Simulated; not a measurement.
# Se3SAu4, a composed functional: a self-consistent calculation at fixed positions

Program: an electronic-structure code (development build), plane waves with its own PAW datasets. The cell is a crystal's, with a point defect. It was generated, and needn't be a real material.

## Input

Lengths are in Å, energies in eV and positions fractional. Keys for the starting density, mixing and convergence are left out.

```yaml
crystal:
  lattice:
    - [3.924422, 5.670349, -0.026267]
    - [4.009194, -1.954569, 0.070684]
    - [1.583836, 0.059639, -6.052862]
  atoms:
    - { symbol: Se, position: [0.083689, 0.231216, 0.264243] }
    - { symbol: Se, position: [0.574784, 0.733047, 0.295172] }
    - { symbol: S, position: [0.420171, 0.245665, 0.736459] }
    - { symbol: Se, position: [0.899056, 0.758118, 0.741537] }
    - { symbol: Au, position: [0.266399, 0.735384, 0.487447] }
    - { symbol: Au, position: [0.736616, 0.263628, 0.488641] }
    - { symbol: Au, position: [0.980337, 0.999667, 0.039116] }
    - { symbol: Au, position: [0.526638, 0.501984, 0.009657] }
kpoints:
  mp_grid: { grid: [3, 4, 3], shift: [0.5, 0.0, 0.5] }
magnetization:
  spin_polarized: false
scf:
  occupations: { method: fermi_dirac }
  lower_state_search: "off"
hamiltonian:
  pseudopotentials: { kind: paw }
  xc: { exchange: { b88: 0.65, rpw86: 0.35 }, correlation: lda }
total_charge: -1
basis:
  ecutwfc: 420
```

## Result

- Free energy: -70680.8591 eV per cell, -8835.1074 eV per atom (its zero depends on the PAW datasets)
- Energy extrapolated to zero smearing: -70680.8078 eV per cell
- Valence electrons: 131
- k-points at the start of the run: 19
- Spin: not polarised

Electrons near each atom are the smooth valence density's integral over a sphere (radii in Å: Se 1.40, S 1.32, Au 1.40). The spheres may overlap, only waves up to 11 Å⁻¹ are summed, and the values aren't ionic charges.

| Atom | Electrons |
|---|---|
| Se 1 | 15.43 |
| Se 2 | 15.55 |
| S 3 | 5.34 |
| Se 4 | 15.06 |
| Au 5 | 18.01 |
| Au 6 | 18.00 |
| Au 7 | 18.14 |
| Au 8 | 17.95 |

Long-wave Fourier components of the smooth valence density, as its integral over the cell times exp(-iG·r), in electrons:

| h k l | d, Å | Re | Im |
|---|---|---|---|
| 1 0 0 | 6.760 | 3.86 | 10.5 |
| 0 0 1 | 6.069 | -6.81 | -16.4 |
| 1 0 1 | 4.835 | -1.68 | 7.45 |
| 0 1 0 | 4.330 | -1.70 | 9.23 |
| 1 0 -1 | 4.253 | 10.5 | -1.55 |
| 0 1 1 | 3.889 | -6.86 | -4.33 |
| 1 1 0 | 3.869 | 37.7 | -10.5 |
| 1 1 1 | 3.693 | -33.3 | -2.92 |
| 1 -1 0 | 3.458 | 22.7 | 7.22 |
| 2 0 0 | 3.380 | 17.2 | -6.35 |
| 0 1 -1 | 3.247 | 10.7 | -0.71 |
| 2 0 1 | 3.129 | 13.2 | -7.77 |
| 1 -1 -1 | 3.121 | 15.3 | 2.60 |
| 0 0 2 | 3.035 | 12.0 | 2.71 |

This state isn't known to be the ground state.
